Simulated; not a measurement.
# P2ZrCo2Tl6, PBE: a self-consistent calculation at fixed positions

Program: an electronic-structure code (development build), plane waves with its own PAW datasets. The cell is a known structure type with other elements put in, at an estimated volume. It was generated, and needn't be a real material.

## Input

Lengths are in Å, energies in eV and positions fractional. Keys for the starting density, mixing and convergence are left out.

```yaml
crystal:
  lattice:
    - [7.176895, 0.0, 0.0]
    - [-3.588448, 6.215379, 0.0]
    - [0.0, 0.0, 7.390162]
  atoms:
    - { symbol: P, position: [0.3333, 0.6667, 0.298] }
    - { symbol: P, position: [0.6667, 0.3333, 0.702] }
    - { symbol: Zr, position: [0.0, 0.0, 0.0] }
    - { symbol: Co, position: [0.3333, 0.6667, 0.554] }
    - { symbol: Co, position: [0.6667, 0.3333, 0.446] }
    - { symbol: Tl, position: [0.18, 0.82, 0.214] }
    - { symbol: Tl, position: [0.18, 0.36, 0.214] }
    - { symbol: Tl, position: [0.64, 0.82, 0.214] }
    - { symbol: Tl, position: [0.82, 0.18, 0.786] }
    - { symbol: Tl, position: [0.82, 0.64, 0.786] }
    - { symbol: Tl, position: [0.36, 0.18, 0.786] }
kpoints:
  mp_grid: { grid: [3, 3, 3], shift: [0.0, 0.0, 0.5] }
magnetization:
  spin_polarized: false
scf:
  occupations: { method: fermi_dirac }
  lower_state_search: "off"
hamiltonian:
  pseudopotentials: { kind: paw }
  xc: pbe
basis:
  ecutwfc: 420
```

## Result

- Free energy: -84587.6167 eV per cell, -7689.7833 eV per atom (its zero depends on the PAW datasets)
- Energy extrapolated to zero smearing: -84587.3616 eV per cell
- Valence electrons: 134
- k-points at the start of the run: 10
- Spin: not polarised

Electrons near each atom are the smooth valence density's integral over a sphere (radii in Å: P 1.39, Zr 1.40, Co 1.39, Tl 1.40). The spheres may overlap, only waves up to 11 Å⁻¹ are summed, and the values aren't ionic charges.

| Atom | Electrons |
|---|---|
| P 1 | 7.36 |
| P 2 | 7.36 |
| Zr 3 | 10.26 |
| Co 4 | 16.61 |
| Co 5 | 16.61 |
| Tl 6 | 11.77 |
| Tl 7 | 11.77 |
| Tl 8 | 11.77 |
| Tl 9 | 11.77 |
| Tl 10 | 11.77 |
| Tl 11 | 11.77 |

Long-wave Fourier components of the smooth valence density, as its integral over the cell times exp(-iG·r), in electrons:

| h k l | d, Å | Re | Im |
|---|---|---|---|
| 0 0 1 | 7.390 | -6.88 | 0.00 |
| 0 1 0 | 6.215 | -4.85 | 0.00 |
| 1 0 0 | 6.215 | -4.85 | 0.00 |
| 1 -1 0 | 6.215 | -4.87 | 0.00 |
| 0 1 1 | 4.757 | 41.9 | 0.00 |
| 0 1 -1 | 4.757 | 7.90 | 0.00 |
| 1 0 1 | 4.757 | 7.90 | 0.00 |
| 1 0 -1 | 4.757 | 41.9 | 0.00 |
| 1 -1 1 | 4.757 | 41.9 | 0.00 |
| 1 -1 -1 | 4.757 | 7.92 | 0.00 |
| 0 0 2 | 3.695 | -20.1 | 0.00 |
| 1 1 0 | 3.588 | 24.2 | 0.00 |
| 1 -2 0 | 3.588 | 24.2 | 0.00 |
| 2 -1 0 | 3.588 | 24.2 | 0.00 |

This state isn't known to be the ground state.
